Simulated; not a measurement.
# K2Cu2Rb2S6, a composed functional: a self-consistent calculation at fixed positions

Program: an electronic-structure code (development build), plane waves with its own PAW datasets. The cell is a known structure type with other elements put in, then strained and with its atoms displaced. It was generated, and needn't be a real material.

## Input

Lengths are in Å, energies in eV and positions fractional. Keys for the starting density, mixing and convergence are left out.

```yaml
crystal:
  lattice:
    - [4.145525, -0.008276, 0.0175]
    - [2.087242, -7.219565, -0.024781]
    - [-0.045208, -0.04951, -10.708652]
  atoms:
    - { symbol: K, position: [0.68539, 0.529837, 0.754683] }
    - { symbol: K, position: [0.282747, 0.480181, 0.235672] }
    - { symbol: Cu, position: [0.44861, 0.073872, 0.755022] }
    - { symbol: Cu, position: [0.521252, 0.94287, 0.257851] }
    - { symbol: Rb, position: [0.000988, 0.939584, 0.004192] }
    - { symbol: Rb, position: [0.050759, 0.015283, 0.496153] }
    - { symbol: S, position: [0.066348, 0.88323, 0.753283] }
    - { symbol: S, position: [0.970405, 0.10977, 0.24175] }
    - { symbol: S, position: [0.343151, 0.244863, 0.932755] }
    - { symbol: S, position: [0.66115, 0.723407, 0.44959] }
    - { symbol: S, position: [0.615539, 0.761325, 0.095037] }
    - { symbol: S, position: [0.374056, 0.245797, 0.565641] }
kpoints:
  mp_grid: { grid: [5, 3, 2], shift: [0.0, 0.0, 0.5] }
magnetization:
  spin_polarized: false
scf:
  occupations: { method: methfessel_paxton, width: 0.0218 }
  lower_state_search: "off"
hamiltonian:
  pseudopotentials: { kind: paw }
  xc: { exchange: { pbe: 0.2, rpbe: 0.8 }, correlation: lyp }
basis:
  ecutwfc: 420
```

## Result

- Free energy: -28325.3104 eV per cell, -2360.4425 eV per atom (its zero depends on the PAW datasets)
- Energy extrapolated to zero smearing: -28325.3109 eV per cell
- Valence electrons: 110
- k-points at the start of the run: 15
- Spin: not polarised

Electrons near each atom are the smooth valence density's integral over a sphere (radii in Å: K 1.40, Cu 1.40, Rb 1.40, S 1.32). The spheres may overlap, only waves up to 11 Å⁻¹ are summed, and the values aren't ionic charges.

| Atom | Electrons |
|---|---|
| K 1 | 7.81 |
| K 2 | 7.80 |
| Cu 3 | 18.45 |
| Cu 4 | 18.55 |
| Rb 5 | 7.70 |
| Rb 6 | 7.69 |
| S 7 | 5.23 |
| S 8 | 5.26 |
| S 9 | 5.13 |
| S 10 | 5.07 |
| S 11 | 5.36 |
| S 12 | 5.18 |

Long-wave Fourier components of the smooth valence density, as its integral over the cell times exp(-iG·r), in electrons:

| h k l | d, Å | Re | Im |
|---|---|---|---|
| 0 0 1 | 10.708 | 0.34 | -0.73 |
| 0 1 0 | 7.215 | 39.9 | 0.94 |
| 0 1 1 | 6.010 | 13.4 | 1.11 |
| 0 1 -1 | 5.958 | -13.9 | 3.02 |
| 0 0 2 | 5.354 | -32.3 | 0.02 |
| 0 1 2 | 4.319 | -11.3 | 4.25 |
| 0 1 -2 | 4.281 | -13.2 | -0.44 |
| 1 1 0 | 3.989 | -23.9 | -2.70 |
| 1 0 0 | 3.980 | -26.2 | -6.07 |
| 1 1 -1 | 3.744 | 1.47 | 3.63 |
| 1 0 -1 | 3.744 | -1.75 | 0.44 |
| 1 1 1 | 3.731 | -0.08 | 4.80 |
| 1 0 1 | 3.718 | 3.12 | -0.94 |
| 0 2 0 | 3.608 | 28.3 | -1.34 |

This state isn't known to be the ground state.
